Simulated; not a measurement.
# IO6As4K, RPBE: a self-consistent calculation at fixed positions

Program: an electronic-structure code (development build), plane waves with its own PAW datasets. The cell is a crystal's, with a point defect. It was generated, and needn't be a real material.

## Input

Lengths are in Å, energies in eV and positions fractional. Keys for the starting density, mixing and convergence are left out.

```yaml
crystal:
  lattice:
    - [2.694887, 4.656638, 0.078552]
    - [-2.641318, 4.625709, 0.064489]
    - [0.024416, 0.143385, 9.398572]
  atoms:
    - { symbol: I, position: [0.998835, 0.00978, 0.001514] }
    - { symbol: O, position: [0.324842, 0.343799, 0.218368] }
    - { symbol: As, position: [0.653915, 0.665342, 0.216447] }
    - { symbol: As, position: [0.326293, 0.337109, 0.782611] }
    - { symbol: As, position: [0.657274, 0.675847, 0.786503] }
    - { symbol: O, position: [0.492365, 0.503301, 0.323407] }
    - { symbol: O, position: [0.5034, 0.002458, 0.316259] }
    - { symbol: O, position: [0.005797, 0.488583, 0.320434] }
    - { symbol: As, position: [0.99663, 0.506709, 0.677482] }
    - { symbol: O, position: [0.491701, 0.003614, 0.681051] }
    - { symbol: O, position: [0.501892, 0.505664, 0.68004] }
    - { symbol: K, position: [0.002231, 0.007838, 0.499554] }
kpoints:
  mp_grid: { grid: [4, 4, 2], shift: [0.0, 0.5, 0.0] }
magnetization:
  spin_polarized: false
scf:
  occupations: { method: fermi_dirac, width: 0.012 }
  lower_state_search: "off"
hamiltonian:
  pseudopotentials: { kind: paw }
  xc: rpbe
basis:
  ecutwfc: 420
```

## Result

- Free energy: -31909.1136 eV per cell, -2659.0928 eV per atom (its zero depends on the PAW datasets)
- Energy extrapolated to zero smearing: -31909.1104 eV per cell
- Valence electrons: 122
- k-points at the start of the run: 16
- Spin: not polarised

Electrons near each atom are the smooth valence density's integral over a sphere (radii in Å: I 1.40, O 0.95, As 1.40, K 1.40). The spheres may overlap, only waves up to 11 Å⁻¹ are summed, and the values aren't ionic charges.

| Atom | Electrons |
|---|---|
| I 1 | 15.03 |
| O 2 | 5.21 |
| As 3 | 14.81 |
| As 4 | 15.60 |
| As 5 | 15.56 |
| O 6 | 5.53 |
| O 7 | 5.50 |
| O 8 | 5.44 |
| As 9 | 15.92 |
| O 10 | 5.79 |
| O 11 | 5.74 |
| K 12 | 7.81 |

Long-wave Fourier components of the smooth valence density, as the integral over the cell of the density times exp(-iG·r), in electrons:

| h k l | d, Å | Re | Im |
|---|---|---|---|
| 0 0 1 | 9.395 | -0.70 | 15.6 |
| 0 0 2 | 4.698 | -42.4 | -2.57 |
| 1 0 0 | 4.649 | -4.99 | 4.55 |
| 1 1 0 | 4.639 | -17.8 | -7.87 |
| 0 1 0 | 4.603 | -18.6 | 5.81 |
| 1 1 1 | 4.211 | 3.59 | -12.8 |
| 1 0 1 | 4.199 | 8.60 | 4.69 |
| 0 1 1 | 4.151 | 14.3 | -7.94 |
| 1 0 -1 | 4.134 | -2.32 | -1.48 |
| 0 1 -1 | 4.116 | 5.04 | 10.1 |
| 1 1 -1 | 4.110 | 15.1 | 8.72 |
| 1 1 2 | 3.353 | 40.1 | 7.29 |
| 1 0 2 | 3.337 | 37.9 | -9.77 |
| 0 1 2 | 3.306 | 44.3 | -2.71 |

This state isn't known to be the ground state.
